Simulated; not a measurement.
# P8B4, PBE: a self-consistent calculation at fixed positions

Program: an electronic-structure code (development build), plane waves with its own PAW datasets. The cell is a known structure type with other elements put in, then strained and with its atoms displaced. It was generated, and needn't be a real material.

## Input

Lengths are in Å, energies in eV and positions fractional. Keys for the starting density, mixing and convergence are left out.

```yaml
crystal:
  lattice:
    - [5.398618, 0.07759, 0.016373]
    - [0.07759, 5.467587, 0.100774]
    - [0.016373, 0.100774, 5.391255]
  atoms:
    - { symbol: P, position: [0.377294, 0.400472, 0.375099] }
    - { symbol: P, position: [0.096265, 0.620759, 0.86776] }
    - { symbol: P, position: [0.918651, 0.050242, 0.609837] }
    - { symbol: P, position: [0.568273, 0.842741, 0.148249] }
    - { symbol: P, position: [0.594243, 0.641964, 0.628981] }
    - { symbol: P, position: [0.902972, 0.360262, 0.118613] }
    - { symbol: P, position: [0.102334, 0.903236, 0.364576] }
    - { symbol: P, position: [0.426824, 0.057882, 0.886761] }
    - { symbol: B, position: [0.969959, 0.029765, 0.984992] }
    - { symbol: B, position: [0.489425, 0.020949, 0.537466] }
    - { symbol: B, position: [0.479922, 0.489191, 0.044225] }
    - { symbol: B, position: [0.990672, 0.536478, 0.502447] }
kpoints:
  mp_grid: { grid: [4, 4, 4], shift: [0.5, 0.5, 0.5] }
magnetization:
  spin_polarized: false
scf:
  occupations: { method: fermi_dirac, width: 0.141 }
  lower_state_search: "off"
hamiltonian:
  pseudopotentials: { kind: paw }
  xc: pbe
basis:
  ecutwfc: 420
```

## Result

- Free energy: -6659.7532 eV per cell, -554.9794 eV per atom (its zero depends on the PAW datasets)
- Energy extrapolated to zero smearing: -6659.6095 eV per cell
- Valence electrons: 52
- k-points at the start of the run: 32
- Spin: not polarised

Electrons near each atom are the smooth valence density's integral over a sphere (radii in Å: P 1.39, B 1.15). The spheres may overlap, only waves up to 11 Å⁻¹ are summed, and the values aren't ionic charges.

| Atom | Electrons |
|---|---|
| P 1 | 4.76 |
| P 2 | 4.62 |
| P 3 | 5.13 |
| P 4 | 4.96 |
| P 5 | 4.56 |
| P 6 | 4.69 |
| P 7 | 5.14 |
| P 8 | 5.03 |
| B 9 | 2.72 |
| B 10 | 2.76 |
| B 11 | 2.75 |
| B 12 | 2.57 |

Long-wave Fourier components of the smooth valence density, as its integral over the cell times exp(-iG·r), in electrons:

| h k l | d, Å | Re | Im |
|---|---|---|---|
| 0 1 0 | 5.463 | 1.70 | 2.69 |
| 1 0 0 | 5.397 | -0.15 | -0.85 |
| 0 0 1 | 5.388 | -0.26 | -0.51 |
| 0 1 1 | 3.909 | -1.69 | 0.57 |
| 1 1 0 | 3.895 | 0.31 | -0.55 |
| 1 0 1 | 3.823 | -1.25 | 0.72 |
| 1 0 -1 | 3.803 | 0.02 | -0.12 |
| 1 -1 0 | 3.786 | 0.38 | 1.41 |
| 0 1 -1 | 3.767 | 0.66 | -2.46 |
| 1 1 1 | 3.203 | -1.40 | -2.50 |
| 1 -1 -1 | 3.130 | -2.99 | 2.12 |
| 1 1 -1 | 3.112 | 0.42 | -0.15 |
| 1 -1 1 | 3.066 | -1.79 | 0.01 |
| 0 2 0 | 2.732 | 6.36 | -0.23 |

This state isn't known to be the ground state.
